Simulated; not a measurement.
# F6PbLi, PBE: a self-consistent calculation at fixed positions

Program: an electronic-structure code (development build), plane waves with its own PAW datasets. The cell is a crystal's, with a point defect. It was generated, and needn't be a real material.

## Input

Lengths are in Å, energies in eV and positions fractional. Keys for the starting density, mixing and convergence are left out.

```yaml
crystal:
  lattice:
    - [0.012531, 4.065208, 4.069032]
    - [4.075072, 0.024518, 4.057045]
    - [4.105524, 4.083673, -0.005933]
  atoms:
    - { symbol: F, position: [0.745513, 0.262037, 0.238766] }
    - { symbol: F, position: [0.242132, 0.773044, 0.263025] }
    - { symbol: F, position: [0.271048, 0.757106, 0.72539] }
    - { symbol: F, position: [0.733579, 0.251944, 0.763014] }
    - { symbol: Pb, position: [0.262649, 0.229746, 0.744693] }
    - { symbol: F, position: [0.753953, 0.754741, 0.263202] }
    - { symbol: Li, position: [0.519552, 0.494166, 0.513283] }
    - { symbol: F, position: [0.972832, 0.009, 0.021708] }
kpoints:
  mp_grid: { grid: [4, 4, 4], shift: [0.0, 0.5, 0.0] }
magnetization:
  spin_polarized: false
scf:
  occupations: { method: fermi_dirac }
  lower_state_search: "off"
hamiltonian:
  pseudopotentials: { kind: paw }
  xc: pbe
total_charge: 1
basis:
  ecutwfc: 420
```

## Result

- Free energy: -16950.5693 eV per cell, -2118.8212 eV per atom (its zero depends on the PAW datasets)
- Energy extrapolated to zero smearing: -16950.3538 eV per cell
- Valence electrons: 58
- k-points at the start of the run: 32
- Spin: not polarised

Electrons near each atom are the smooth valence density's integral over a sphere (radii in Å: F 0.96, Pb 1.40, Li 1.40). The spheres may overlap, only waves up to 11 Å⁻¹ are summed, and the values aren't ionic charges.

| Atom | Electrons |
|---|---|
| F 1 | 6.43 |
| F 2 | 6.42 |
| F 3 | 6.45 |
| F 4 | 6.46 |
| Pb 5 | 11.66 |
| F 6 | 6.36 |
| Li 7 | 3.83 |
| F 8 | 6.41 |

Long-wave Fourier components of the smooth valence density, as its integral over the cell times exp(-iG·r), in electrons:

| h k l | d, Å | Re | Im |
|---|---|---|---|
| 0 0 1 | 4.721 | 2.44 | 3.15 |
| 1 1 1 | 4.712 | 4.69 | -3.44 |
| 1 0 0 | 4.693 | 1.80 | -2.42 |
| 0 1 0 | 4.675 | 5.97 | -4.16 |
| 0 1 1 | 4.084 | 23.0 | -2.99 |
| 1 1 0 | 4.066 | 16.9 | -0.92 |
| 1 0 1 | 4.062 | 23.2 | -0.52 |
| 1 1 2 | 2.895 | -1.74 | -1.05 |
| 1 0 -1 | 2.888 | -5.58 | 5.38 |
| 2 1 1 | 2.876 | -5.54 | 0.63 |
| 1 2 1 | 2.875 | -5.55 | -2.21 |
| 0 1 -1 | 2.872 | -5.61 | -2.08 |
| 1 -1 0 | 2.865 | -1.83 | -2.31 |
| 0 1 2 | 2.470 | 1.00 | 0.48 |

This state isn't known to be the ground state.
